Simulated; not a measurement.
# Sc5Ag6Sn6, a composed functional: a self-consistent calculation at fixed positions

Program: an electronic-structure code (development build), plane waves with its own PAW datasets. The cell is a crystal's, with a point defect. It was generated, and needn't be a real material.

## Input

Lengths are in Å, energies in eV and positions fractional. Keys for the starting density, mixing and convergence are left out.

```yaml
crystal:
  lattice:
    - [3.563832, 6.11286, -0.014016]
    - [-3.520068, 6.077678, 4.307756]
    - [3.533978, -6.10554, 4.358491]
  atoms:
    - { symbol: Sc, position: [0.594084, 0.454576, 0.047083] }
    - { symbol: Sc, position: [0.573162, 0.952447, 0.518545] }
    - { symbol: Sc, position: [0.437993, 0.267015, 0.302422] }
    - { symbol: Sc, position: [0.454614, 0.744458, 0.733762] }
    - { symbol: Sc, position: [0.046331, 0.498199, 0.994952] }
    - { symbol: Ag, position: [0.219463, 0.908839, 0.124128] }
    - { symbol: Ag, position: [0.23339, 0.399327, 0.60337] }
    - { symbol: Ag, position: [0.699454, 0.012617, 0.975031] }
    - { symbol: Ag, position: [0.793143, 0.476194, 0.530474] }
    - { symbol: Ag, position: [0.948535, 0.592357, 0.320728] }
    - { symbol: Ag, position: [0.037506, 0.15331, 0.908538] }
    - { symbol: Sn, position: [0.657862, 0.853011, 0.166802] }
    - { symbol: Sn, position: [0.683554, 0.305082, 0.659152] }
    - { symbol: Sn, position: [0.359118, 0.664738, 0.3555] }
    - { symbol: Sn, position: [0.362398, 0.140273, 0.839825] }
    - { symbol: Sn, position: [0.951566, 0.261024, 0.229873] }
    - { symbol: Sn, position: [0.990317, 0.742356, 0.732518] }
kpoints:
  mp_grid: { grid: [3, 3, 3], shift: [0.5, 0.5, 0.5] }
magnetization:
  spin_polarized: false
scf:
  occupations: { method: methfessel_paxton, width: 0.0556 }
  lower_state_search: "off"
hamiltonian:
  pseudopotentials: { kind: paw }
  xc: { exchange: rpw86, correlation: pbe }
basis:
  ecutwfc: 420
```

## Result

- Free energy: -93038.8853 eV per cell, -5472.8756 eV per atom (its zero depends on the PAW datasets)
- Energy extrapolated to zero smearing: -93038.8848 eV per cell
- Valence electrons: 253
- k-points at the start of the run: 14
- Spin: not polarised

Electrons near each atom are the smooth valence density's integral over a sphere (radii in Å: Sc 1.40, Ag 1.40, Sn 1.40). The spheres may overlap, only waves up to 11 Å⁻¹ are summed, and the values aren't ionic charges.

| Atom | Electrons |
|---|---|
| Sc 1 | 9.57 |
| Sc 2 | 9.53 |
| Sc 3 | 9.56 |
| Sc 4 | 9.54 |
| Sc 5 | 9.51 |
| Ag 6 | 18.12 |
| Ag 7 | 18.19 |
| Ag 8 | 18.54 |
| Ag 9 | 18.33 |
| Ag 10 | 18.33 |
| Ag 11 | 18.32 |
| Sn 12 | 12.46 |
| Sn 13 | 12.52 |
| Sn 14 | 12.47 |
| Sn 15 | 12.82 |
| Sn 16 | 12.61 |
| Sn 17 | 12.40 |

Long-wave Fourier components of the smooth valence density, as its integral over the cell times exp(-iG·r), in electrons:

| h k l | d, Å | Re | Im |
|---|---|---|---|
| 0 0 1 | 7.091 | 9.61 | -2.48 |
| 0 1 0 | 7.051 | -11.6 | -10.2 |
| 1 0 0 | 6.147 | 8.77 | 7.79 |
| 0 1 -1 | 6.115 | 35.7 | -11.6 |
| 1 1 -1 | 6.102 | 23.2 | -6.54 |
| 1 0 -1 | 5.492 | 8.32 | 0.10 |
| 1 1 0 | 5.470 | -22.9 | -9.67 |
| 0 1 1 | 4.333 | 69.8 | -1.38 |
| 1 0 1 | 4.098 | 12.2 | -7.74 |
| 1 -1 0 | 4.091 | -23.6 | 1.16 |
| 1 1 -2 | 4.080 | 1.29 | 9.22 |
| 1 2 -1 | 4.056 | -5.14 | 5.26 |
| 0 1 -2 | 3.697 | -4.91 | -22.7 |
| 0 2 -1 | 3.680 | 4.34 | -4.43 |

This state isn't known to be the ground state.
